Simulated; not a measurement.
# PrSi2Au2, PBE: a self-consistent calculation at fixed positions

Program: an electronic-structure code (development build), plane waves with its own PAW datasets. The cell is strained, with displaced atoms. It was generated, and needn't be a real material.

## Input

Lengths are in Å, energies in eV and positions fractional. Keys for the starting density, mixing and convergence are left out.

```yaml
crystal:
  lattice:
    - [-0.020908, 4.361044, 0.009903]
    - [4.360968, -0.020908, 0.013217]
    - [2.154381, 2.158342, -5.051697]
  atoms:
    - { symbol: Pr, position: [0.975293, 0.994069, 0.003394] }
    - { symbol: Si, position: [0.380885, 0.367679, 0.233981] }
    - { symbol: Si, position: [0.616289, 0.608369, 0.795702] }
    - { symbol: Au, position: [0.738751, 0.247932, 0.496712] }
    - { symbol: Au, position: [0.231819, 0.732294, 0.512903] }
kpoints:
  mp_grid: { grid: [5, 5, 4], shift: [0.0, 0.0, 0.5] }
magnetization:
  spin_polarized: true
scf:
  occupations: { method: methfessel_paxton, width: 0.0208 }
hamiltonian:
  pseudopotentials: { kind: paw }
  xc: pbe
basis:
  ecutwfc: 420
```

## Result

- Free energy: -34507.7294 eV per cell, -6901.5459 eV per atom (its zero depends on the PAW datasets)
- Energy extrapolated to zero smearing: -34507.7294 eV per cell
- Valence electrons: 59
- k-points at the start of the run: 50
- Spin: collinear
- Total spin moment of the cell: about 2.1 μB

Electrons near each atom are the smooth valence density's integral over a sphere (radii in Å: Pr 1.40, Si 1.40, Au 1.40). The spheres may overlap, only waves up to 11 Å⁻¹ are summed, and the values aren't ionic charges. The spin moments are the program's own, from other spheres that don't overlap.

| Atom | Electrons | Spin moment, μB |
|---|---|---|
| Pr 1 | 10.42 | 2.12 |
| Si 2 | 3.62 | -0.01 |
| Si 3 | 3.56 | -0.01 |
| Au 4 | 17.99 | -0.01 |
| Au 5 | 17.99 | -0.01 |

Long-wave Fourier components of the smooth valence density, as its integral over the cell times exp(-iG·r), in electrons:

| h k l | d, Å | Re | Im |
|---|---|---|---|
| 0 0 1 | 5.063 | -21.3 | 0.66 |
| 0 1 0 | 4.014 | 3.53 | -0.01 |
| 1 0 0 | 4.012 | 5.42 | 1.26 |
| 1 0 1 | 3.998 | 5.40 | 1.38 |
| 0 1 1 | 3.996 | 4.53 | 0.18 |
| 1 -1 0 | 3.099 | -15.9 | -0.21 |
| 1 1 1 | 3.069 | -15.8 | -2.02 |
| 0 1 -1 | 2.677 | 7.46 | 0.58 |
| 1 0 -1 | 2.675 | 3.76 | 0.71 |
| 1 0 2 | 2.663 | 3.46 | 0.39 |
| 0 1 2 | 2.661 | 6.24 | -0.07 |
| 1 -1 1 | 2.644 | 25.4 | 0.41 |
| 1 -1 -1 | 2.642 | 25.4 | 1.90 |
| 1 1 0 | 2.633 | 24.9 | 4.05 |

This state isn't known to be the ground state. An open f shell has many self-consistent states, and a run often ends in a higher one.
